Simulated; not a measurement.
# CdNi4Tm, PBE +U: a self-consistent calculation at fixed positions

Program: an electronic-structure code (development build), plane waves with its own PAW datasets. The cell is a known structure type with other elements put in, at an estimated volume. It was generated, and needn't be a real material.

## Input

Lengths are in Å, energies in eV and positions fractional. Keys for the starting density, mixing and convergence are left out.

```yaml
crystal:
  lattice:
    - [0.0, 3.4971302, 3.4971302]
    - [3.4971302, 0.0, 3.4971302]
    - [3.4971302, 3.4971302, 0.0]
  atoms:
    - { symbol: Cd, position: [0.0, 0.0, 0.0] }
    - { symbol: Ni, position: [0.37426, 0.37426, 0.37426], spin: 2.0 }
    - { symbol: Ni, position: [0.87722, 0.37426, 0.37426], spin: 2.0 }
    - { symbol: Ni, position: [0.37426, 0.37426, 0.87722], spin: 2.0 }
    - { symbol: Ni, position: [0.37426, 0.87722, 0.37426], spin: 2.0 }
    - { symbol: Tm, position: [0.75, 0.75, 0.75], spin: 2.0 }
kpoints:
  mp_grid: { grid: [5, 5, 5], shift: [0.0, 0.0, 0.0] }
magnetization:
  spin_polarized: true
scf:
  occupations: { method: fermi_dirac, width: 0.0116 }
  lower_state_search: full
hamiltonian:
  pseudopotentials: { kind: paw }
  xc: pbe
  hubbard:
    projectors: all-electron-ortho-atomic
    sites:
      - { species: Ni, l: d, u: 5.76, j: 0.87 }
      - { species: Tm, l: f, u: 6.24, j: 0.57 }
basis:
  ecutwfc: 420
```

## Result

- Free energy: -44517.4753 eV per cell, -7419.5792 eV per atom (its zero depends on the PAW datasets)
- Energy extrapolated to zero smearing: -44517.4746 eV per cell
- Valence electrons: 115
- k-points at the start of the run: 63 (the crystal's symmetry wasn't imposed)
- Spin: collinear
- Total spin moment of the cell: about -0.4 μB

Electrons near each atom are the smooth valence density's integral over a sphere (radii in Å: Cd 1.40, Ni 1.38, Tm 1.40). The spheres may overlap, only waves up to 11 Å⁻¹ are summed, and the values aren't ionic charges. The spin moments are the program's own, from other spheres that don't overlap.

| Atom | Electrons | Spin moment, μB |
|---|---|---|
| Cd 1 | 18.75 | -0.02 |
| Ni 2 | 17.92 | 0.21 |
| Ni 3 | 17.77 | 0.84 |
| Ni 4 | 17.77 | 0.84 |
| Ni 5 | 17.93 | -0.05 |
| Tm 6 | 20.72 | -1.99 |

Long-wave Fourier components of the smooth valence density, as its integral over the cell times exp(-iG·r), in electrons:

| h k l | d, Å | Re | Im |
|---|---|---|---|
| 0 0 1 | 4.038 | -5.64 | -3.99 |
| 0 1 0 | 4.038 | -5.51 | -3.86 |
| 1 0 0 | 4.038 | -5.64 | -3.99 |
| 1 1 1 | 4.038 | -5.50 | 3.85 |
| 0 1 1 | 3.497 | -2.69 | -0.01 |
| 1 0 1 | 3.497 | -2.68 | 0.20 |
| 1 1 0 | 3.497 | -2.69 | -0.01 |
| 0 1 -1 | 2.473 | 25.1 | 0.00 |
| 1 0 -1 | 2.473 | 25.4 | 0.00 |
| 1 1 2 | 2.473 | 25.2 | 0.00 |
| 1 -1 0 | 2.473 | 25.1 | 0.00 |
| 1 2 1 | 2.473 | 25.1 | 0.00 |
| 2 1 1 | 2.473 | 25.2 | 0.00 |
| 0 1 2 | 2.109 | 25.3 | -27.4 |

This state isn't known to be the ground state. An open f shell has many self-consistent states, and a run often ends in a higher one.
